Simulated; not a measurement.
# Pt2Y2O4, PBE: a self-consistent calculation at fixed positions

Program: an electronic-structure code (development build), plane waves with its own PAW datasets. The cell is a known structure type with other elements put in, then strained and with its atoms displaced. It was generated, and needn't be a real material.

## Input

Lengths are in Å, energies in eV and positions fractional. Keys for the starting density, mixing and convergence are left out.

```yaml
crystal:
  lattice:
    - [1.814914, 3.002101, -0.100071]
    - [-1.831638, 3.011757, -0.095594]
    - [-0.015478, -0.390544, 12.304992]
  atoms:
    - { symbol: Pt, position: [0.330168, 0.328061, 0.248706] }
    - { symbol: Pt, position: [0.656713, 0.646909, 0.752008] }
    - { symbol: "Y", position: [0.018561, 0.000875, 0.003028] }
    - { symbol: "Y", position: [0.997371, 0.016289, 0.504083] }
    - { symbol: O, position: [0.347954, 0.312891, 0.083906] }
    - { symbol: O, position: [0.672554, 0.65872, 0.584189] }
    - { symbol: O, position: [0.31578, 0.348694, 0.420612] }
    - { symbol: O, position: [0.660097, 0.653903, 0.917667] }
kpoints:
  mp_grid: { grid: [6, 6, 2], shift: [0.0, 0.0, 0.5] }
magnetization:
  spin_polarized: false
scf:
  occupations: { method: fermi_dirac }
  lower_state_search: "off"
hamiltonian:
  pseudopotentials: { kind: paw }
  xc: pbe
basis:
  ecutwfc: 420
```

## Result

- Free energy: -35019.2740 eV per cell, -4377.4092 eV per atom (its zero depends on the PAW datasets)
- Energy extrapolated to zero smearing: -35019.2071 eV per cell
- Valence electrons: 82
- k-points at the start of the run: 36
- Spin: not polarised

Electrons near each atom are the smooth valence density's integral over a sphere (radii in Å: Pt 1.40, Y 1.40, O 0.95). The spheres may overlap, only waves up to 11 Å⁻¹ are summed, and the values aren't ionic charges.

| Atom | Electrons |
|---|---|
| Pt 1 | 16.72 |
| Pt 2 | 16.74 |
| Y 3 | 9.04 |
| Y 4 | 9.02 |
| O 5 | 5.75 |
| O 6 | 5.72 |
| O 7 | 5.69 |
| O 8 | 5.72 |

Long-wave Fourier components of the smooth valence density, as its integral over the cell times exp(-iG·r), in electrons:

| h k l | d, Å | Re | Im |
|---|---|---|---|
| 0 0 1 | 12.286 | 0.30 | 0.17 |
| 0 0 2 | 6.143 | -2.47 | -0.86 |
| 0 0 3 | 4.095 | -1.10 | 0.16 |
| 0 1 0 | 3.124 | -10.6 | -1.88 |
| 1 0 0 | 3.109 | -9.75 | -1.04 |
| 0 0 4 | 3.071 | 24.5 | -0.81 |
| 0 1 -1 | 3.051 | 26.6 | 1.91 |
| 1 0 -1 | 3.040 | 25.3 | 0.45 |
| 0 1 1 | 3.006 | -25.0 | -1.65 |
| 1 1 0 | 3.002 | -7.64 | -2.62 |
| 1 0 1 | 2.989 | -27.1 | -1.15 |
| 1 1 -1 | 2.961 | -26.4 | -3.19 |
| 1 1 1 | 2.874 | 26.1 | 2.04 |
| 0 1 -2 | 2.821 | 16.8 | 1.30 |

This state isn't known to be the ground state.
